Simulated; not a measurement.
# K2NiP2, a composed functional: a self-consistent calculation at fixed positions

Program: an electronic-structure code (development build), plane waves with its own PAW datasets. The cell is a known structure type with other elements put in, at an estimated volume. It was generated, and needn't be a real material.

## Input

Lengths are in Å, energies in eV and positions fractional. Keys for the starting density, mixing and convergence are left out.

```yaml
crystal:
  lattice:
    - [0.0, 4.20600811, 0.0]
    - [4.20600811, 0.0, 0.0]
    - [2.10300355, 2.10300355, -6.83040068]
  atoms:
    - { symbol: K, position: [0.6574, 0.6574, 0.6852] }
    - { symbol: K, position: [0.3426, 0.3426, 0.3148] }
    - { symbol: Ni, position: [0.0, 0.0, 0.0] }
    - { symbol: P, position: [0.8686, 0.8686, 0.2628] }
    - { symbol: P, position: [0.1314, 0.1314, 0.7372] }
kpoints:
  mp_grid: { grid: [5, 5, 3], shift: [0.0, 0.0, 0.0] }
magnetization:
  spin_polarized: false
scf:
  occupations: { method: cold, width: 0.0109 }
  lower_state_search: "off"
hamiltonian:
  pseudopotentials: { kind: paw }
  xc: { exchange: { pbe: 0.89, rpbe: 0.11 }, correlation: vwn5 }
basis:
  ecutwfc: 420
```

## Result

- Free energy: -10529.2283 eV per cell, -2105.8457 eV per atom (its zero depends on the PAW datasets)
- Energy extrapolated to zero smearing: -10529.2283 eV per cell
- Valence electrons: 46
- k-points at the start of the run: 24
- Spin: not polarised

Electrons near each atom are the smooth valence density's integral over a sphere (radii in Å: K 1.40, Ni 1.38, P 1.39). The spheres may overlap, only waves up to 11 Å⁻¹ are summed, and the values aren't ionic charges.

| Atom | Electrons |
|---|---|
| K 1 | 7.96 |
| K 2 | 7.96 |
| Ni 3 | 18.74 |
| P 4 | 5.41 |
| P 5 | 5.41 |

Long-wave Fourier components of the smooth valence density, as its integral over the cell times exp(-iG·r), in electrons:

| h k l | d, Å | Re | Im |
|---|---|---|---|
| 0 0 1 | 6.830 | 10.2 | 0.00 |
| 0 1 0 | 4.020 | 12.4 | 0.00 |
| 1 0 0 | 4.020 | 12.4 | 0.00 |
| 0 1 1 | 4.020 | 12.4 | 0.00 |
| 1 0 1 | 4.020 | 12.4 | 0.00 |
| 0 0 2 | 3.415 | 2.20 | 0.00 |
| 0 1 2 | 3.090 | 21.0 | 0.00 |
| 0 1 -1 | 3.090 | 21.0 | 0.00 |
| 1 0 2 | 3.090 | 21.0 | 0.00 |
| 1 0 -1 | 3.090 | 21.0 | 0.00 |
| 1 1 1 | 2.974 | 27.3 | 0.00 |
| 1 -1 0 | 2.974 | 27.3 | 0.00 |
| 1 1 0 | 2.727 | 8.89 | 0.00 |
| 1 1 2 | 2.727 | 8.89 | 0.00 |

This state isn't known to be the ground state.
